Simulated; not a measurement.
# Rh3LaO, PBE: a self-consistent calculation at fixed positions

Program: an electronic-structure code (development build), plane waves with its own PAW datasets. The cell is a known structure type with other elements put in, at an estimated volume. It was generated, and needn't be a real material.

## Input

Lengths are in Å, energies in eV and positions fractional. Keys for the starting density, mixing and convergence are left out.

```yaml
crystal:
  lattice:
    - [4.239042, 0.0, 0.0]
    - [0.0, 4.239042, 0.0]
    - [0.0, 0.0, 4.239042]
  atoms:
    - { symbol: Rh, position: [0.0, 0.5, 0.5] }
    - { symbol: Rh, position: [0.5, 0.0, 0.5] }
    - { symbol: Rh, position: [0.5, 0.5, 0.0] }
    - { symbol: La, position: [0.0, 0.0, 0.0] }
    - { symbol: O, position: [0.5, 0.5, 0.5] }
kpoints:
  mp_grid: { grid: [4, 4, 4], shift: [0.5, 0.5, 0.5] }
magnetization:
  spin_polarized: false
scf:
  occupations: { method: fermi_dirac, width: 0.0273 }
  lower_state_search: "off"
hamiltonian:
  pseudopotentials: { kind: paw }
  xc: pbe
basis:
  ecutwfc: 420
```

## Result

- Free energy: -26025.3025 eV per cell, -5205.0605 eV per atom (its zero depends on the PAW datasets)
- Energy extrapolated to zero smearing: -26025.2889 eV per cell
- Valence electrons: 68
- k-points at the start of the run: 4
- Spin: not polarised

Electrons near each atom are the smooth valence density's integral over a sphere (radii in Å: Rh 1.40, La 1.40, O 0.95). The spheres may overlap, only waves up to 11 Å⁻¹ are summed, and the values aren't ionic charges.

| Atom | Electrons |
|---|---|
| Rh 1 | 16.35 |
| Rh 2 | 16.35 |
| Rh 3 | 16.35 |
| La 4 | 8.43 |
| O 5 | 5.71 |

Long-wave Fourier components of the smooth valence density, as its integral over the cell times exp(-iG·r), in electrons:

| h k l | d, Å | Re | Im |
|---|---|---|---|
| 0 0 1 | 4.239 | -11.9 | 0.00 |
| 0 1 0 | 4.239 | -11.9 | 0.00 |
| 1 0 0 | 4.239 | -11.9 | 0.00 |
| 0 1 1 | 2.998 | -2.53 | 0.00 |
| 0 1 -1 | 2.998 | -2.53 | 0.00 |
| 1 0 1 | 2.998 | -2.53 | 0.00 |
| 1 0 -1 | 2.998 | -2.53 | 0.00 |
| 1 1 0 | 2.998 | -2.53 | 0.00 |
| 1 -1 0 | 2.998 | -2.53 | 0.00 |
| 1 1 1 | 2.447 | 25.2 | 0.00 |
| 1 1 -1 | 2.447 | 25.2 | 0.00 |
| 1 -1 1 | 2.447 | 25.2 | 0.00 |
| 1 -1 -1 | 2.447 | 25.2 | 0.00 |
| 0 0 2 | 2.119 | 26.9 | 0.00 |

This state isn't known to be the ground state.
